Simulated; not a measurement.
# Pr2Lu2Se6, PBE: a self-consistent calculation at fixed positions

Program: an electronic-structure code (development build), plane waves with its own PAW datasets. The cell matches entry 4338939 of the Crystallography Open Database, at 0.996 times its volume per atom.

## Input

Lengths are in Å, energies in eV and positions fractional. Keys for the starting density, mixing and convergence are left out.

```yaml
crystal:
  lattice:
    - [3.999858, 0.0, 0.0]
    - [1.999929, -6.489333, 0.0]
    - [0.0, 0.0, -9.851842]
  atoms:
    - { symbol: Pr, position: [0.74823, 0.50354, 0.75] }
    - { symbol: Pr, position: [0.25177, 0.49646, 0.25] }
    - { symbol: Lu, position: [0.0, 0.0, 0.0] }
    - { symbol: Lu, position: [0.0, 0.0, 0.5] }
    - { symbol: Se, position: [0.35622, 0.28756, 0.93766] }
    - { symbol: Se, position: [0.64378, 0.71244, 0.43766] }
    - { symbol: Se, position: [0.64378, 0.71244, 0.06234] }
    - { symbol: Se, position: [0.35622, 0.28756, 0.56234] }
    - { symbol: Se, position: [0.08646, 0.82708, 0.75] }
    - { symbol: Se, position: [0.91354, 0.17292, 0.25] }
kpoints:
  mp_grid: { grid: [5, 3, 2], shift: [0.5, 0.5, 0.5] }
magnetization:
  spin_polarized: false
scf:
  occupations: { method: fermi_dirac }
  lower_state_search: "off"
hamiltonian:
  pseudopotentials: { kind: paw }
  xc: pbe
basis:
  ecutwfc: 420
```

## Result

- Free energy: -76165.6531 eV per cell, -7616.5653 eV per atom (its zero depends on the PAW datasets)
- Energy extrapolated to zero smearing: -76165.1343 eV per cell
- Valence electrons: 172
- k-points at the start of the run: 8
- Spin: not polarised

Electrons near each atom are the smooth valence density's integral over a sphere (radii in Å: Pr 1.40, Lu 1.40, Se 1.40). The spheres may overlap, only waves up to 11 Å⁻¹ are summed, and the values aren't ionic charges.

| Atom | Electrons |
|---|---|
| Pr 1 | 10.34 |
| Pr 2 | 10.34 |
| Lu 3 | 22.88 |
| Lu 4 | 22.88 |
| Se 5 | 15.11 |
| Se 6 | 15.11 |
| Se 7 | 15.11 |
| Se 8 | 15.11 |
| Se 9 | 15.20 |
| Se 10 | 15.20 |

Long-wave Fourier components of the smooth valence density, as its integral over the cell times exp(-iG·r), in electrons:

| h k l | d, Å | Re | Im |
|---|---|---|---|
| 0 1 0 | 6.489 | 24.2 | 0.00 |
| 0 1 1 | 5.419 | -4.49 | 0.00 |
| 0 1 -1 | 5.419 | 4.49 | 0.00 |
| 0 0 2 | 4.926 | 35.5 | 0.00 |
| 0 1 2 | 3.924 | 34.0 | 0.00 |
| 0 1 -2 | 3.924 | 34.0 | 0.00 |
| 1 0 0 | 3.822 | 28.8 | 0.00 |
| 1 1 0 | 3.822 | 28.8 | 0.00 |
| 1 0 1 | 3.564 | 13.3 | 0.00 |
| 1 0 -1 | 3.564 | -13.3 | 0.00 |
| 1 1 1 | 3.564 | -13.3 | 0.00 |
| 1 1 -1 | 3.564 | 13.3 | 0.00 |
| 0 2 0 | 3.245 | -5.70 | 0.00 |
| 0 2 1 | 3.082 | -25.5 | 0.00 |

This state isn't known to be the ground state.
